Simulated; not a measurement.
# S4HgIn2, PBEsol: a self-consistent calculation at fixed positions

Program: an electronic-structure code (development build), plane waves with its own PAW datasets. The cell is a known structure type with other elements put in, at an estimated volume. It was generated, and needn't be a real material.

## Input

Lengths are in Å, energies in eV and positions fractional. Keys for the starting density, mixing and convergence are left out.

```yaml
crystal:
  lattice:
    - [0.0, 5.589687, 0.0]
    - [5.589687, 0.0, 0.0]
    - [2.794843, 2.794843, -5.721574]
  atoms:
    - { symbol: S, position: [0.367, 0.407, 0.726] }
    - { symbol: S, position: [0.593, 0.093, 0.274] }
    - { symbol: S, position: [0.907, 0.867, 0.726] }
    - { symbol: S, position: [0.133, 0.633, 0.274] }
    - { symbol: Hg, position: [0.0, 0.0, 0.0] }
    - { symbol: In, position: [0.75, 0.25, 0.5] }
    - { symbol: In, position: [0.5, 0.5, 0.0] }
kpoints:
  mp_grid: { grid: [4, 4, 3], shift: [0.0, 0.0, 0.5] }
magnetization:
  spin_polarized: false
scf:
  occupations: { method: fermi_dirac }
  lower_state_search: "off"
hamiltonian:
  pseudopotentials: { kind: paw }
  xc: pbesol
basis:
  ecutwfc: 420
```

## Result

- Free energy: -28261.5881 eV per cell, -4037.3697 eV per atom (its zero depends on the PAW datasets)
- Energy extrapolated to zero smearing: -28261.5881 eV per cell
- Valence electrons: 70
- k-points at the start of the run: 26
- Spin: not polarised

Electrons near each atom are the smooth valence density's integral over a sphere (radii in Å: S 1.32, Hg 1.40, In 1.40). The spheres may overlap, only waves up to 11 Å⁻¹ are summed, and the values aren't ionic charges.

| Atom | Electrons |
|---|---|
| S 1 | 5.27 |
| S 2 | 5.27 |
| S 3 | 5.27 |
| S 4 | 5.27 |
| Hg 5 | 18.65 |
| In 6 | 11.52 |
| In 7 | 11.47 |

Long-wave Fourier components of the smooth valence density, as the integral over the cell of the density times exp(-iG·r), in electrons:

| h k l | d, Å | Re | Im |
|---|---|---|---|
| 0 0 1 | 5.722 | 14.3 | 0.00 |
| 0 1 0 | 5.022 | 6.32 | -8.52 |
| 0 1 1 | 5.022 | 6.32 | 8.52 |
| 1 0 0 | 5.022 | 6.32 | 8.52 |
| 1 0 1 | 5.022 | 6.32 | -8.52 |
| 1 1 1 | 3.953 | 14.7 | 0.00 |
| 1 -1 0 | 3.953 | 14.7 | 0.00 |
| 1 1 2 | 3.252 | 29.4 | -11.6 |
| 1 1 0 | 3.252 | 29.4 | 11.6 |
| 1 -1 1 | 3.252 | 29.4 | 11.6 |
| 1 -1 -1 | 3.252 | 29.4 | -11.6 |
| 0 1 2 | 3.151 | 5.19 | -8.44 |
| 1 0 2 | 3.151 | 5.19 | 8.44 |
| 0 1 -1 | 3.151 | 5.19 | 8.44 |

This state isn't known to be the ground state.
